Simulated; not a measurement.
# Fe2, PBE: a self-consistent calculation at fixed positions

Program: an electronic-structure code (development build), plane waves with its own PAW datasets. The cell is a known structure type with other elements put in, at an estimated volume. It was generated, and needn't be a real material.

## Input

Lengths are in Å, energies in eV and positions fractional. Keys for the starting density, mixing and convergence are left out.

```yaml
crystal:
  lattice:
    - [2.80764988, 0.0, 0.0]
    - [0.0, 2.80764988, 0.0]
    - [0.0, 0.0, 2.80764988]
  atoms:
    - { symbol: Fe, position: [0.0, 0.0, 0.0], spin: 3.92, spin_axis: [0.0, 0.0, 1.0] }
    - { symbol: Fe, position: [0.5, 0.5, 0.5], spin: 3.92, spin_axis: [1.0, 0.0, 0.0] }
kpoints:
  mp_grid: { grid: [6, 6, 6], shift: [0.0, 0.0, 0.0] }
magnetization:
  noncollinear: true
  spin_orbit: false
scf:
  occupations: { method: cold, width: 0.0864 }
hamiltonian:
  pseudopotentials: { kind: paw }
  xc: pbe
basis:
  ecutwfc: 420
```

## Result

The moments were held by a constraint that the input above leaves out: spin_locking {"lock_directions": true}.

- Free energy: -8960.5308 eV per cell, -4480.2654 eV per atom (its zero depends on the PAW datasets)
- Energy extrapolated to zero smearing: -8960.5287 eV per cell
- Valence electrons: 32
- k-points at the start of the run: 20
- Spin: spinor wavefunctions
- Total spin moment of the cell: about (2.1, 0.0, 2.1) μB

Electrons near each atom are the smooth valence density's integral over a sphere (radii in Å: Fe 1.40). The spheres may overlap, only waves up to 11 Å⁻¹ are summed, and the values aren't ionic charges. The spin moments are the program's own, under a smooth weight round each atom that overlaps its neighbours', so an atom can show some of a neighbour's spin and they needn't add up to the total.

| Atom | Electrons | Spin moment (x, y, z), μB |
|---|---|---|
| Fe 1 | 16.13 | 0.05, 0.00, 2.00 |
| Fe 2 | 16.13 | 2.00, 0.00, 0.05 |

Long-wave Fourier components of the smooth valence density, as its integral over the cell times exp(-iG·r), in electrons:

| h k l | d, Å | Re | Im |
|---|---|---|---|
| 0 1 1 | 1.985 | 16.6 | 0.00 |
| 0 1 -1 | 1.985 | 16.6 | 0.00 |
| 1 0 1 | 1.985 | 16.6 | 0.00 |
| 1 0 -1 | 1.985 | 16.6 | 0.00 |
| 1 1 0 | 1.985 | 16.6 | 0.00 |
| 1 -1 0 | 1.985 | 16.6 | 0.00 |
| 0 0 2 | 1.404 | 10.7 | 0.00 |
| 0 2 0 | 1.404 | 10.7 | 0.00 |
| 2 0 0 | 1.404 | 10.7 | 0.00 |
| 1 1 2 | 1.146 | 7.16 | 0.00 |
| 1 1 -2 | 1.146 | 7.16 | 0.00 |
| 1 2 1 | 1.146 | 7.16 | 0.00 |
| 1 2 -1 | 1.146 | 7.16 | 0.00 |
| 1 -2 1 | 1.146 | 7.16 | 0.00 |
